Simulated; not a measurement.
# GeSe4Ag2Hg, a composed functional: a self-consistent calculation at fixed positions

Program: an electronic-structure code (development build), plane waves with its own PAW datasets. The cell is a known structure type with other elements put in, then strained and with its atoms displaced. It was generated, and needn't be a real material.

## Input

Lengths are in Å, energies in eV and positions fractional. Keys for the starting density, mixing and convergence are left out.

```yaml
crystal:
  lattice:
    - [0.022012, 5.958182, -0.050215]
    - [5.818007, 0.022012, 0.014541]
    - [2.905767, 3.039279, -5.798627]
  atoms:
    - { symbol: Ge, position: [0.489207, 0.482158, 0.007135] }
    - { symbol: Se, position: [0.395099, 0.396609, 0.736822] }
    - { symbol: Se, position: [0.625885, 0.124859, 0.263127] }
    - { symbol: Se, position: [0.875844, 0.864412, 0.736523] }
    - { symbol: Se, position: [0.134544, 0.589505, 0.276331] }
    - { symbol: Ag, position: [0.746109, 0.252238, 0.492371] }
    - { symbol: Ag, position: [0.25626, 0.772864, 0.497438] }
    - { symbol: Hg, position: [0.005125, 0.007443, 0.989186] }
kpoints:
  mp_grid: { grid: [2, 2, 2], shift: [0, 0, 0] }
magnetization:
  spin_polarized: false
scf:
  occupations: { method: cold, width: 0.0565 }
hamiltonian:
  pseudopotentials: { kind: paw }
  xc: { preset: r2scan0, exx: 0.376 }
basis:
  ecutwfc: 500
```

## Result

The hybrid ran on the mesh above. Its free energy and density were then corrected to a 4×4×3 mesh, by adding the change that an r2SCAN run showed between the two meshes.

- Free energy: -55241.1383 eV per cell, -6905.1423 eV per atom (its zero depends on the PAW datasets)
- Valence electrons: 136
- k-points at the start of the run: 8
- Spin: not polarised

Electrons near each atom are the smooth valence density's integral over a sphere (radii in Å: Ge 1.40, Se 1.40, Ag 1.40, Hg 1.40). The spheres may overlap, only waves up to 11 Å⁻¹ are summed, and the values aren't ionic charges.

| Atom | Electrons |
|---|---|
| Ge 1 | 12.74 |
| Se 2 | 15.17 |
| Se 3 | 15.24 |
| Se 4 | 15.16 |
| Se 5 | 15.13 |
| Ag 6 | 18.35 |
| Ag 7 | 18.36 |
| Hg 8 | 18.58 |

Long-wave Fourier components of the smooth valence density, as its integral over the cell times exp(-iG·r), in electrons:

| h k l | d, Å | Re | Im |
|---|---|---|---|
| 0 0 1 | 5.780 | -9.97 | -0.32 |
| 1 0 1 | 5.332 | 4.15 | 0.70 |
| 1 0 0 | 5.259 | 2.21 | -0.59 |
| 0 1 0 | 5.207 | 3.21 | -2.62 |
| 0 1 1 | 5.186 | -1.01 | -1.00 |
| 1 1 1 | 4.178 | -3.70 | 2.24 |
| 1 -1 0 | 4.147 | -3.58 | 0.47 |
| 1 1 2 | 3.400 | 48.7 | -45.2 |
| 1 -1 1 | 3.394 | 56.0 | 48.7 |
| 1 1 0 | 3.373 | 51.2 | 44.5 |
| 1 -1 -1 | 3.345 | 47.7 | -45.8 |
| 1 0 2 | 3.261 | 5.01 | 1.80 |
| 0 1 -1 | 3.220 | 6.84 | -3.31 |
| 1 0 -1 | 3.211 | 4.67 | -1.43 |

This state isn't known to be the ground state.
